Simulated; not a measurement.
# Hg2O4K4, PBE: a self-consistent calculation at fixed positions

Program: an electronic-structure code (development build), plane waves with its own PAW datasets. The cell is strained, with displaced atoms. It was generated, and needn't be a real material.

## Input

Lengths are in Å, energies in eV and positions fractional. Keys for the starting density, mixing and convergence are left out.

```yaml
crystal:
  lattice:
    - [-1.948757, 1.981421, 6.975007]
    - [3.894345, -0.007504, 0.001216]
    - [-0.015008, 7.836308, 0.020861]
  atoms:
    - { symbol: Hg, position: [0.983718, 0.990965, 0.996259] }
    - { symbol: Hg, position: [0.002755, 0.023211, 0.495543] }
    - { symbol: O, position: [0.28332, 0.148541, 0.912107] }
    - { symbol: O, position: [0.288949, 0.080652, 0.413877] }
    - { symbol: O, position: [0.719465, 0.867515, 0.569976] }
    - { symbol: O, position: [0.722274, 0.860342, 0.070536] }
    - { symbol: K, position: [0.659264, 0.295938, 0.831973] }
    - { symbol: K, position: [0.656806, 0.368054, 0.368832] }
    - { symbol: K, position: [0.345579, 0.679911, 0.674084] }
    - { symbol: K, position: [0.350221, 0.654977, 0.179172] }
kpoints:
  mp_grid: { grid: [3, 5, 3], shift: [0.5, 0.0, 0.5] }
magnetization:
  spin_polarized: false
scf:
  occupations: { method: fermi_dirac }
  lower_state_search: "off"
hamiltonian:
  pseudopotentials: { kind: paw }
  xc: pbe
basis:
  ecutwfc: 420
```

## Result

- Free energy: -36047.9994 eV per cell, -3604.7999 eV per atom (its zero depends on the PAW datasets)
- Energy extrapolated to zero smearing: -36047.9994 eV per cell
- Valence electrons: 100
- k-points at the start of the run: 23
- Spin: not polarised

Electrons near each atom are the smooth valence density's integral over a sphere (radii in Å: Hg 1.40, O 0.95, K 1.40). The spheres may overlap, only waves up to 11 Å⁻¹ are summed, and the values aren't ionic charges.

| Atom | Electrons |
|---|---|
| Hg 1 | 19.00 |
| Hg 2 | 18.81 |
| O 3 | 5.54 |
| O 4 | 5.57 |
| O 5 | 5.61 |
| O 6 | 5.69 |
| K 7 | 7.89 |
| K 8 | 7.90 |
| K 9 | 7.90 |
| K 10 | 7.90 |

Long-wave Fourier components of the smooth valence density, as the integral over the cell of the density times exp(-iG·r), in electrons:

| h k l | d, Å | Re | Im |
|---|---|---|---|
| 0 0 1 | 7.533 | -1.71 | 0.94 |
| 1 0 0 | 6.970 | 13.6 | 1.87 |
| 1 0 1 | 6.007 | 0.24 | 0.86 |
| 1 0 -1 | 4.532 | 1.67 | 1.29 |
| 1 0 2 | 3.777 | 32.4 | 6.31 |
| 0 0 2 | 3.767 | 29.5 | 4.27 |
| 0 1 0 | 3.751 | 31.4 | 0.03 |
| 1 -1 0 | 3.750 | 29.6 | 2.21 |
| 2 0 1 | 3.558 | 1.07 | 3.25 |
| 2 0 0 | 3.485 | 0.45 | 3.45 |
| 1 -1 1 | 3.466 | 1.21 | -0.90 |
| 0 1 1 | 3.457 | 2.48 | 2.90 |
| 0 1 -1 | 3.268 | -1.84 | -0.06 |
| 1 -1 -1 | 3.258 | 1.92 | 3.27 |

This state isn't known to be the ground state.
